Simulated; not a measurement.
# Si4Hf4, PBE: a self-consistent calculation at fixed positions

Program: an electronic-structure code (development build), plane waves with its own PAW datasets. The cell matches entry 1538648 of the Crystallography Open Database, at 1.008 times its volume per atom.

## Input

Lengths are in Å, energies in eV and positions fractional. Keys for the starting density, mixing and convergence are left out.

```yaml
crystal:
  lattice:
    - [6.906279, 0.0, 0.0]
    - [0.0, 3.781461, 0.0]
    - [0.0, 0.0, 5.2361]
  atoms:
    - { symbol: Si, position: [0.04, 0.25, 0.63] }
    - { symbol: Si, position: [0.46, 0.75, 0.13] }
    - { symbol: Si, position: [0.54, 0.25, 0.87] }
    - { symbol: Si, position: [0.96, 0.75, 0.37] }
    - { symbol: Hf, position: [0.178, 0.25, 0.124] }
    - { symbol: Hf, position: [0.322, 0.75, 0.624] }
    - { symbol: Hf, position: [0.678, 0.25, 0.376] }
    - { symbol: Hf, position: [0.822, 0.75, 0.876] }
kpoints:
  mp_grid: { grid: [3, 5, 4], shift: [0.0, 0.0, 0.5] }
magnetization:
  spin_polarized: false
scf:
  occupations: { method: fermi_dirac }
  lower_state_search: "off"
hamiltonian:
  pseudopotentials: { kind: paw }
  xc: pbe
basis:
  ecutwfc: 420
```

## Result

- Free energy: -65435.1180 eV per cell, -8179.3898 eV per atom (its zero depends on the PAW datasets)
- Energy extrapolated to zero smearing: -65435.0747 eV per cell
- Valence electrons: 120
- k-points at the start of the run: 12
- Spin: not polarised

Electrons near each atom are the smooth valence density's integral over a sphere (radii in Å: Si 1.40, Hf 1.40). The spheres may overlap, only waves up to 11 Å⁻¹ are summed, and the values aren't ionic charges.

| Atom | Electrons |
|---|---|
| Si 1 | 3.84 |
| Si 2 | 3.84 |
| Si 3 | 3.84 |
| Si 4 | 3.84 |
| Hf 5 | 24.09 |
| Hf 6 | 24.09 |
| Hf 7 | 24.09 |
| Hf 8 | 24.09 |

Long-wave Fourier components of the smooth valence density, as its integral over the cell times exp(-iG·r), in electrons:

| h k l | d, Å | Re | Im |
|---|---|---|---|
| 1 0 1 | 4.173 | 20.3 | 0.00 |
| 1 0 -1 | 4.173 | 20.3 | 0.00 |
| 2 0 0 | 3.453 | -41.4 | 0.00 |
| 0 1 1 | 3.066 | -46.2 | 0.00 |
| 0 1 -1 | 3.066 | 46.2 | 0.00 |
| 2 0 1 | 2.883 | -35.9 | 0.00 |
| 2 0 -1 | 2.883 | 35.9 | 0.00 |
| 1 1 1 | 2.802 | -41.8 | 0.00 |
| 1 1 -1 | 2.802 | -41.8 | 0.00 |
| 1 -1 1 | 2.802 | 41.8 | 0.00 |
| 1 -1 -1 | 2.802 | 41.8 | 0.00 |
| 0 0 2 | 2.618 | 0.55 | 0.00 |
| 2 1 0 | 2.550 | -49.5 | 0.00 |
| 2 -1 0 | 2.550 | 49.5 | 0.00 |

This state isn't known to be the ground state.
